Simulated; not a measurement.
# SmAl2Si2, revPBE: a self-consistent calculation at fixed positions

Program: an electronic-structure code (development build), plane waves with its own PAW datasets. The cell matches entry 1521448 of the Crystallography Open Database, at 1.002 times its volume per atom.

## Input

Lengths are in Å, energies in eV and positions fractional. Keys for the starting density, mixing and convergence are left out.

```yaml
crystal:
  lattice:
    - [4.204866, 0.0, 0.0]
    - [-2.102433, 3.641522, 0.0]
    - [0.0, 0.0, 6.727585]
  atoms:
    - { symbol: Sm, position: [0.0, 0.0, 0.0] }
    - { symbol: Al, position: [0.3333, 0.6667, 0.6418] }
    - { symbol: Al, position: [0.6667, 0.3333, 0.3582] }
    - { symbol: Si, position: [0.3333, 0.6667, 0.2643] }
    - { symbol: Si, position: [0.6667, 0.3333, 0.7357] }
kpoints:
  mp_grid: { grid: [5, 5, 3], shift: [0.0, 0.0, 0.5] }
magnetization:
  spin_polarized: false
scf:
  occupations: { method: fermi_dirac, width: 0.143 }
  lower_state_search: "off"
hamiltonian:
  pseudopotentials: { kind: paw }
  xc: revpbe
basis:
  ecutwfc: 420
```

## Result

- Free energy: -10605.1881 eV per cell, -2121.0376 eV per atom (its zero depends on the PAW datasets)
- Energy extrapolated to zero smearing: -10604.5465 eV per cell
- Valence electrons: 30
- k-points at the start of the run: 24
- Spin: not polarised

Electrons near each atom are the smooth valence density's integral over a sphere (radii in Å: Sm 1.40, Al 1.40, Si 1.40). The spheres may overlap, only waves up to 11 Å⁻¹ are summed, and the values aren't ionic charges.

| Atom | Electrons |
|---|---|
| Sm 1 | 13.73 |
| Al 2 | 2.17 |
| Al 3 | 2.17 |
| Si 4 | 3.51 |
| Si 5 | 3.51 |

Long-wave Fourier components of the smooth valence density, as its integral over the cell times exp(-iG·r), in electrons:

| h k l | d, Å | Re | Im |
|---|---|---|---|
| 0 0 1 | 6.728 | 10.5 | 0.00 |
| 0 1 0 | 3.642 | 7.52 | 0.00 |
| 1 0 0 | 3.642 | 7.52 | 0.00 |
| 1 -1 0 | 3.642 | 7.52 | 0.00 |
| 0 0 2 | 3.364 | 6.35 | 0.00 |
| 0 1 1 | 3.203 | 11.1 | 0.00 |
| 0 1 -1 | 3.203 | 8.25 | 0.00 |
| 1 0 1 | 3.203 | 8.25 | 0.00 |
| 1 0 -1 | 3.203 | 11.1 | 0.00 |
| 1 -1 1 | 3.203 | 11.1 | 0.00 |
| 1 -1 -1 | 3.203 | 8.25 | 0.00 |
| 0 1 2 | 2.471 | 7.49 | 0.00 |
| 0 1 -2 | 2.471 | 7.52 | 0.00 |
| 1 0 2 | 2.471 | 7.52 | 0.00 |

This state isn't known to be the ground state.
